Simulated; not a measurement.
# KCl, PBEsol: a self-consistent calculation at fixed positions

Program: an electronic-structure code (development build), plane waves with its own PAW datasets. The cell is a known structure type with other elements put in, at an estimated volume, with no exact symmetry. It was generated, and needn't be a real material.

## Input

Lengths are in Å, energies in eV and positions fractional. Keys for the starting density, mixing and convergence are left out.

```yaml
crystal:
  lattice:
    - [-0.00551391, 3.09100643, 3.12915006]
    - [3.08466711, 0.02735009, 3.09628606]
    - [3.07747373, 3.05095003, 0.03454249]
  atoms:
    - { symbol: K, position: [0.933854, 0.042274, 0.008761] }
    - { symbol: Cl, position: [0.504689, 0.466177, 0.485919] }
kpoints:
  mp_grid: { grid: [5, 5, 5], shift: [0.5, 0.0, 0.0] }
magnetization:
  spin_polarized: false
scf:
  occupations: { method: fermi_dirac }
  lower_state_search: "off"
hamiltonian:
  pseudopotentials: { kind: paw }
  xc: pbesol
basis:
  ecutwfc: 420
```

## Result

- Free energy: -2580.6319 eV per cell, -1290.3159 eV per atom (its zero depends on the PAW datasets)
- Energy extrapolated to zero smearing: -2580.6319 eV per cell
- Valence electrons: 16
- k-points at the start of the run: 63
- Spin: not polarised

Electrons near each atom are the smooth valence density's integral over a sphere (radii in Å: K 1.40, Cl 1.28). The spheres may overlap, only waves up to 11 Å⁻¹ are summed, and the values aren't ionic charges.

| Atom | Electrons |
|---|---|
| K 1 | 7.87 |
| Cl 2 | 6.23 |

Long-wave Fourier components of the smooth valence density, as its integral over the cell times exp(-iG·r), in electrons:

| h k l | d, Å | Re | Im |
|---|---|---|---|
| 1 0 0 | 3.585 | 0.90 | 2.49 |
| 1 1 1 | 3.577 | 1.53 | -0.64 |
| 0 1 0 | 3.534 | 1.30 | -2.44 |
| 0 0 1 | 3.523 | 1.41 | -0.70 |
| 1 1 0 | 3.095 | 8.81 | 1.46 |
| 0 1 1 | 3.084 | 8.46 | -0.52 |
| 1 0 1 | 3.057 | 8.48 | 2.02 |
| 2 1 1 | 2.199 | 4.82 | 2.13 |
| 1 2 1 | 2.185 | 4.98 | 0.27 |
| 1 0 -1 | 2.184 | 4.86 | 1.33 |
| 1 -1 0 | 2.175 | 4.38 | 1.71 |
| 1 1 2 | 2.167 | 5.03 | 0.76 |
| 0 1 -1 | 2.151 | 4.99 | -0.48 |
| 2 1 0 | 1.875 | 1.15 | 1.23 |

This state isn't known to be the ground state.
